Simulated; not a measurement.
# Ce3Tl, r2SCAN: a self-consistent calculation at fixed positions

Program: an electronic-structure code (development build), plane waves with its own PAW datasets. The cell matches entry 1524611 of the Crystallography Open Database, at 1.044 times its volume per atom.

## Input

Lengths are in Å, energies in eV and positions fractional. Keys for the starting density, mixing and convergence are left out.

```yaml
crystal:
  lattice:
    - [5.08414134, 0.0, 0.0]
    - [0.0, 5.08414134, 0.0]
    - [0.0, 0.0, 5.08414134]
  atoms:
    - { symbol: Ce, position: [0.0, 0.5, 0.5] }
    - { symbol: Ce, position: [0.5, 0.0, 0.5] }
    - { symbol: Ce, position: [0.5, 0.5, 0.0] }
    - { symbol: Tl, position: [0.0, 0.0, 0.0] }
kpoints:
  mp_grid: { grid: [4, 4, 4], shift: [0.5, 0.5, 0.5] }
magnetization:
  spin_polarized: true
scf:
  occupations: { method: fermi_dirac }
hamiltonian:
  pseudopotentials: { kind: paw }
  xc: r2scan
basis:
  ecutwfc: 500
```

## Result

- Free energy: -31228.7435 eV per cell, -7807.1859 eV per atom (its zero depends on the PAW datasets)
- Energy extrapolated to zero smearing: -31228.6254 eV per cell
- Valence electrons: 49
- k-points at the start of the run: 32 (the crystal's symmetry wasn't imposed)
- Spin: collinear
- Total spin moment of the cell: about 5.0 μB

Electrons near each atom are the smooth valence density's integral over a sphere (radii in Å: Ce 1.40, Tl 1.40). The spheres may overlap, only waves up to 11 Å⁻¹ are summed, and the values aren't ionic charges. The spin moments are the program's own, from other spheres that don't overlap.

| Atom | Electrons | Spin moment, μB |
|---|---|---|
| Ce 1 | 9.35 | 1.46 |
| Ce 2 | 9.35 | 1.46 |
| Ce 3 | 9.35 | 1.46 |
| Tl 4 | 11.37 | -0.14 |

Long-wave Fourier components of the smooth valence density, as its integral over the cell times exp(-iG·r), in electrons:

| h k l | d, Å | Re | Im |
|---|---|---|---|
| 0 0 1 | 5.084 | 2.01 | 0.00 |
| 0 1 0 | 5.084 | 2.01 | 0.00 |
| 1 0 0 | 5.084 | 2.01 | 0.00 |
| 0 1 1 | 3.595 | 2.46 | 0.00 |
| 0 1 -1 | 3.595 | 2.44 | 0.00 |
| 1 0 1 | 3.595 | 2.46 | 0.00 |
| 1 0 -1 | 3.595 | 2.44 | 0.00 |
| 1 1 0 | 3.595 | 2.46 | 0.00 |
| 1 -1 0 | 3.595 | 2.44 | 0.00 |
| 1 1 1 | 2.935 | 19.8 | 0.00 |
| 1 1 -1 | 2.935 | 19.8 | 0.00 |
| 1 -1 1 | 2.935 | 19.8 | 0.00 |
| 1 -1 -1 | 2.935 | 19.8 | 0.00 |
| 0 0 2 | 2.542 | 15.5 | 0.00 |

This state isn't known to be the ground state. An open f shell has many self-consistent states, and a run often ends in a higher one.
